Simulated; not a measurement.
# BiTl, BLYP: a self-consistent calculation at fixed positions

Program: an electronic-structure code (development build), plane waves with its own PAW datasets. The cell is a known structure type with other elements put in, at an estimated volume. It was generated, and needn't be a real material.

## Input

Lengths are in Å, energies in eV and positions fractional. Keys for the starting density, mixing and convergence are left out.

```yaml
crystal:
  lattice:
    - [0.0, 4.427053, 0.0]
    - [4.427053, 0.0, 0.0]
    - [2.213527, 2.213527, -3.561194]
  atoms:
    - { symbol: Bi, position: [0.5, 0.5, 0.0] }
    - { symbol: Tl, position: [0.0, 0.0, 0.0] }
kpoints:
  mp_grid: { grid: [5, 5, 5], shift: [0.0, 0.0, 0.5] }
magnetization:
  spin_polarized: false
scf:
  occupations: { method: fermi_dirac }
  lower_state_search: "off"
hamiltonian:
  pseudopotentials: { kind: paw }
  xc: blyp
basis:
  ecutwfc: 420
```

## Result

- Free energy: -23896.8928 eV per cell, -11948.4464 eV per atom (its zero depends on the PAW datasets)
- Energy extrapolated to zero smearing: -23896.8718 eV per cell
- Valence electrons: 28
- k-points at the start of the run: 18
- Spin: not polarised

Electrons near each atom are the smooth valence density's integral over a sphere (radii in Å: Bi 1.40, Tl 1.40). The spheres may overlap, only waves up to 11 Å⁻¹ are summed, and the values aren't ionic charges.

| Atom | Electrons |
|---|---|
| Bi 1 | 12.81 |
| Tl 2 | 11.28 |

Long-wave Fourier components of the smooth valence density, as its integral over the cell times exp(-iG·r), in electrons:

| h k l | d, Å | Re | Im |
|---|---|---|---|
| 0 1 0 | 3.760 | -1.23 | 0.00 |
| 1 0 0 | 3.760 | -1.23 | 0.00 |
| 0 1 1 | 3.760 | -1.23 | 0.00 |
| 1 0 1 | 3.760 | -1.23 | 0.00 |
| 0 0 1 | 3.561 | 17.4 | 0.00 |
| 1 -1 0 | 3.130 | 15.4 | 0.00 |
| 1 1 1 | 3.130 | 15.4 | 0.00 |
| 1 1 0 | 2.351 | 10.8 | 0.00 |
| 1 1 2 | 2.351 | 10.8 | 0.00 |
| 1 -1 1 | 2.351 | 10.8 | 0.00 |
| 1 -1 -1 | 2.351 | 10.8 | 0.00 |
| 0 2 1 | 2.213 | 9.73 | 0.00 |
| 2 0 1 | 2.213 | 9.73 | 0.00 |
| 0 1 2 | 2.092 | -0.59 | 0.00 |

This state isn't known to be the ground state.
